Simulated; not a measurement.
# Os2B2O6, PBE: a self-consistent calculation at fixed positions

Program: an electronic-structure code (development build), plane waves with its own PAW datasets. The cell is a known structure type with other elements put in, then strained and with its atoms displaced. It was generated, and needn't be a real material.

## Input

Lengths are in Å, energies in eV and positions fractional. Keys for the starting density, mixing and convergence are left out.

```yaml
crystal:
  lattice:
    - [4.478146, 0.001051, -0.001885]
    - [-2.238163, 3.879436, 0.001047]
    - [-2.240705, 1.292919, 4.596802]
  atoms:
    - { symbol: Os, position: [0.99775, 0.997274, 0.996915] }
    - { symbol: Os, position: [0.490777, 0.497551, 0.498865] }
    - { symbol: B, position: [0.243293, 0.748147, 0.748127] }
    - { symbol: B, position: [0.740146, 0.247405, 0.245126] }
    - { symbol: O, position: [0.941275, 0.756471, 0.753536] }
    - { symbol: O, position: [0.250297, 0.442475, 0.748673] }
    - { symbol: O, position: [0.559259, 0.063758, 0.753331] }
    - { symbol: O, position: [0.058377, 0.254255, 0.247626] }
    - { symbol: O, position: [0.755499, 0.565075, 0.252762] }
    - { symbol: O, position: [0.447626, 0.948717, 0.248803] }
kpoints:
  mp_grid: { grid: [5, 5, 4], shift: [0.5, 0.5, 0.0] }
magnetization:
  spin_polarized: false
scf:
  occupations: { method: fermi_dirac }
  lower_state_search: "off"
hamiltonian:
  pseudopotentials: { kind: paw }
  xc: pbe
basis:
  ecutwfc: 420
```

## Result

- Free energy: -26480.8233 eV per cell, -2648.0823 eV per atom (its zero depends on the PAW datasets)
- Energy extrapolated to zero smearing: -26480.7461 eV per cell
- Valence electrons: 74
- k-points at the start of the run: 51
- Spin: not polarised

Electrons near each atom are the smooth valence density's integral over a sphere (radii in Å: Os 1.40, B 1.15, O 0.95). The spheres may overlap, only waves up to 11 Å⁻¹ are summed, and the values aren't ionic charges.

| Atom | Electrons |
|---|---|
| Os 1 | 16.21 |
| Os 2 | 16.14 |
| B 3 | 5.16 |
| B 4 | 5.38 |
| O 5 | 6.07 |
| O 6 | 6.07 |
| O 7 | 6.04 |
| O 8 | 6.04 |
| O 9 | 6.04 |
| O 10 | 6.10 |

Long-wave Fourier components of the smooth valence density, as its integral over the cell times exp(-iG·r), in electrons:

| h k l | d, Å | Re | Im |
|---|---|---|---|
| 0 0 1 | 4.596 | 0.24 | 0.13 |
| 0 1 0 | 3.735 | 0.16 | -0.14 |
| 1 -1 -1 | 3.734 | -0.20 | -0.89 |
| 1 0 0 | 3.734 | 0.08 | -0.26 |
| 1 0 -1 | 3.382 | 14.6 | 0.47 |
| 0 1 1 | 3.381 | 15.0 | 0.58 |
| 1 -1 0 | 3.379 | 14.7 | 0.27 |
| 1 -1 -2 | 2.577 | 19.0 | -0.04 |
| 0 1 -1 | 2.577 | 19.7 | -0.05 |
| 1 0 1 | 2.576 | 19.6 | 0.80 |
| 0 0 2 | 2.298 | -9.75 | 0.51 |
| 1 0 -2 | 2.248 | 0.27 | -0.56 |
| 0 1 2 | 2.248 | -0.41 | 0.32 |
| 1 -1 1 | 2.247 | -0.04 | 0.01 |

This state isn't known to be the ground state.
